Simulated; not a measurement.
# Zr2Mo4, PBE with spin-orbit coupling: a self-consistent calculation at fixed positions

Program: an electronic-structure code (development build), plane waves with its own PAW datasets. The cell is strained, with displaced atoms. It was generated, and needn't be a real material.

## Input

Lengths are in Å, energies in eV and positions fractional. Keys for the starting density, mixing and convergence are left out.

```yaml
crystal:
  lattice:
    - [0.011744, 3.859759, 3.912532]
    - [4.004355, 0.030316, 3.89396]
    - [3.989431, 3.826262, 0.045241]
  atoms:
    - { symbol: Zr, position: [0.977868, 0.979291, 0.014514] }
    - { symbol: Zr, position: [0.26452, 0.301437, 0.305984] }
    - { symbol: Mo, position: [0.593895, 0.632545, 0.617941], spin: 2, spin_axis: [0.72169, 0.69217, 0.00818] }
    - { symbol: Mo, position: [0.171206, 0.633523, 0.579588], spin: 2, spin_axis: [0.72169, 0.69217, 0.00818] }
    - { symbol: Mo, position: [0.635566, 0.585682, 0.135701], spin: 2, spin_axis: [0.72169, 0.69217, 0.00818] }
    - { symbol: Mo, position: [0.581116, 0.156993, 0.622778], spin: 2, spin_axis: [0.72169, 0.69217, 0.00818] }
kpoints:
  mp_grid: { grid: [4, 4, 4], shift: [0.0, 0.5, 0.0] }
magnetization:
  noncollinear: true
  spin_orbit: true
scf:
  occupations: { method: fermi_dirac }
hamiltonian:
  pseudopotentials: { kind: paw_fr }
  xc: pbe
basis:
  ecutwfc: 420
```

## Result

- Free energy: -28195.8054 eV per cell, -4699.3009 eV per atom (its zero depends on the PAW datasets)
- Energy extrapolated to zero smearing: -28195.6989 eV per cell
- Valence electrons: 80
- k-points at the start of the run: 64
- Spin: spinor wavefunctions, with every site's spin moment under 0.01 μB

Electrons near each atom are the smooth valence density's integral over a sphere (radii in Å: Zr 1.40, Mo 1.40). The spheres may overlap, only waves up to 11 Å⁻¹ are summed, and the values aren't ionic charges.

| Atom | Electrons |
|---|---|
| Zr 1 | 9.90 |
| Zr 2 | 10.18 |
| Mo 3 | 12.78 |
| Mo 4 | 12.96 |
| Mo 5 | 12.84 |
| Mo 6 | 12.90 |

Long-wave Fourier components of the smooth valence density, as its integral over the cell times exp(-iG·r), in electrons:

| h k l | d, Å | Re | Im |
|---|---|---|---|
| 1 1 1 | 4.535 | -1.05 | -7.04 |
| 1 0 0 | 4.518 | -12.4 | 2.35 |
| 0 1 0 | 4.487 | -11.7 | 5.29 |
| 0 0 1 | 4.464 | -12.2 | 2.80 |
| 0 1 1 | 3.991 | 4.02 | 5.13 |
| 1 1 0 | 3.880 | 6.10 | 4.81 |
| 1 0 1 | 3.828 | 7.11 | 4.20 |
| 1 2 1 | 2.792 | 7.18 | -1.62 |
| 1 0 -1 | 2.773 | 11.2 | 9.31 |
| 1 -1 0 | 2.764 | 10.9 | -0.73 |
| 1 1 2 | 2.761 | 7.55 | -3.96 |
| 2 1 1 | 2.748 | 8.85 | 0.28 |
| 0 1 -1 | 2.703 | 10.3 | -2.24 |
| 1 2 2 | 2.399 | 8.77 | -6.77 |

This state isn't known to be the ground state.
